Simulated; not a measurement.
# Se4Sn4, a composed functional: a self-consistent calculation at fixed positions

Program: an electronic-structure code (development build), plane waves with its own PAW datasets. The cell is strained, with displaced atoms. It was generated, and needn't be a real material.

## Input

Lengths are in Å, energies in eV and positions fractional. Keys for the starting density, mixing and convergence are left out.

```yaml
crystal:
  lattice:
    - [11.54291, -0.104419, 0.245248]
    - [-0.037815, 4.081869, 0.029085]
    - [0.094538, 0.030959, 4.438986]
  atoms:
    - { symbol: Se, position: [0.094722, 0.217864, 0.073414] }
    - { symbol: Se, position: [0.403102, 0.719461, 0.603071] }
    - { symbol: Se, position: [0.646958, 0.189536, 0.406743] }
    - { symbol: Se, position: [0.862351, 0.649714, 0.872133] }
    - { symbol: Sn, position: [0.856515, 0.196184, 0.511416] }
    - { symbol: Sn, position: [0.622858, 0.82942, 0.95405] }
    - { symbol: Sn, position: [0.395297, 0.28765, 0.044117] }
    - { symbol: Sn, position: [0.190658, 0.688007, 0.476331] }
kpoints:
  mp_grid: { grid: [2, 5, 4], shift: [0.5, 0.0, 0.5] }
magnetization:
  spin_polarized: false
scf:
  occupations: { method: fermi_dirac }
  lower_state_search: "off"
hamiltonian:
  pseudopotentials: { kind: paw }
  xc: { exchange: slater, correlation: lda }
basis:
  ecutwfc: 420
```

## Result

- Free energy: -45051.9863 eV per cell, -5631.4983 eV per atom (its zero depends on the PAW datasets)
- Energy extrapolated to zero smearing: -45051.9465 eV per cell
- Valence electrons: 120
- k-points at the start of the run: 20
- Spin: not polarised

Electrons near each atom are the smooth valence density's integral over a sphere (radii in Å: Se 1.40, Sn 1.40). The spheres may overlap, only waves up to 11 Å⁻¹ are summed, and the values aren't ionic charges.

| Atom | Electrons |
|---|---|
| Se 1 | 14.77 |
| Se 2 | 15.09 |
| Se 3 | 15.16 |
| Se 4 | 15.05 |
| Sn 5 | 12.34 |
| Sn 6 | 12.23 |
| Sn 7 | 12.13 |
| Sn 8 | 12.13 |

Long-wave Fourier components of the smooth valence density, as its integral over the cell times exp(-iG·r), in electrons:

| h k l | d, Å | Re | Im |
|---|---|---|---|
| 1 0 0 | 11.534 | -6.10 | 5.79 |
| 2 0 0 | 5.767 | -3.87 | 3.48 |
| 0 0 1 | 4.436 | -1.23 | 3.56 |
| 1 0 1 | 4.201 | -0.27 | -0.96 |
| 1 0 -1 | 4.082 | 11.3 | 0.62 |
| 0 1 0 | 4.081 | -0.69 | -2.61 |
| 1 -1 0 | 3.870 | -9.95 | 16.4 |
| 3 0 0 | 3.845 | -5.73 | -6.67 |
| 1 1 0 | 3.825 | 1.16 | 0.92 |
| 2 0 1 | 3.591 | -9.77 | -2.95 |
| 2 0 -1 | 3.446 | 35.8 | -5.26 |
| 2 -1 0 | 3.361 | 12.5 | -11.4 |
| 2 1 0 | 3.302 | -9.75 | -20.9 |
| 0 1 1 | 3.026 | -28.0 | -10.9 |

This state isn't known to be the ground state.
